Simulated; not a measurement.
# La2Se6Ta2, r2SCAN: a self-consistent calculation at fixed positions

Program: an electronic-structure code (development build), plane waves with its own PAW datasets. The cell is a known structure type with other elements put in, at an estimated volume. It was generated, and needn't be a real material.

## Input

Lengths are in Å, energies in eV and positions fractional. Keys for the starting density, mixing and convergence are left out.

```yaml
crystal:
  lattice:
    - [6.976843, 0.0, 0.0]
    - [-3.488422, 6.042123, 0.0]
    - [0.0, 0.0, 5.853781]
  atoms:
    - { symbol: La, position: [0.3333, 0.6667, 0.75] }
    - { symbol: La, position: [0.6666, 0.3333, 0.25] }
    - { symbol: Se, position: [0.1686, 0.3372, 0.25] }
    - { symbol: Se, position: [0.8314, 0.1686, 0.75] }
    - { symbol: Se, position: [0.6628, 0.8314, 0.25] }
    - { symbol: Se, position: [0.8314, 0.6628, 0.75] }
    - { symbol: Se, position: [0.1686, 0.8314, 0.25] }
    - { symbol: Se, position: [0.3372, 0.1686, 0.75] }
    - { symbol: Ta, position: [0.0, 0.0, 0.0] }
    - { symbol: Ta, position: [0.0, 0.0, 0.5] }
kpoints:
  mp_grid: { grid: [3, 3, 3], shift: [0.0, 0.0, 0.0] }
magnetization:
  spin_polarized: false
scf:
  occupations: { method: fermi_dirac, width: 0.0223 }
  lower_state_search: "off"
hamiltonian:
  pseudopotentials: { kind: paw }
  xc: r2scan
basis:
  ecutwfc: 500
```

## Result

- Free energy: -65298.5643 eV per cell, -6529.8564 eV per atom (its zero depends on the PAW datasets)
- Energy extrapolated to zero smearing: -65298.5582 eV per cell
- Valence electrons: 144
- k-points at the start of the run: 8
- Spin: not polarised

Electrons near each atom are the smooth valence density's integral over a sphere (radii in Å: La 1.40, Se 1.40, Ta 1.40). The spheres may overlap, only waves up to 11 Å⁻¹ are summed, and the values aren't ionic charges.

| Atom | Electrons |
|---|---|
| La 1 | 7.96 |
| La 2 | 7.96 |
| Se 3 | 15.26 |
| Se 4 | 15.26 |
| Se 5 | 15.26 |
| Se 6 | 15.26 |
| Se 7 | 15.26 |
| Se 8 | 15.26 |
| Ta 9 | 11.55 |
| Ta 10 | 11.55 |

Long-wave Fourier components of the smooth valence density, as its integral over the cell times exp(-iG·r), in electrons:

| h k l | d, Å | Re | Im |
|---|---|---|---|
| 1 0 0 | 6.042 | 26.6 | 0.00 |
| 1 -1 0 | 6.042 | 26.6 | 0.00 |
| 0 1 0 | 6.042 | 26.6 | 0.00 |
| 1 0 1 | 4.204 | -12.7 | 0.00 |
| 1 0 -1 | 4.204 | 12.7 | 0.00 |
| 1 -1 1 | 4.204 | 12.7 | 0.00 |
| 1 -1 -1 | 4.204 | -12.7 | 0.00 |
| 0 1 1 | 4.204 | 12.7 | 0.00 |
| 0 1 -1 | 4.204 | -12.7 | 0.00 |
| 2 -1 0 | 3.488 | 1.24 | 0.01 |
| 1 1 0 | 3.488 | 1.24 | 0.00 |
| 1 -2 0 | 3.488 | 1.24 | 0.00 |
| 2 0 0 | 3.021 | -23.5 | 0.00 |
| 2 -2 0 | 3.021 | -23.5 | 0.00 |

This state isn't known to be the ground state.
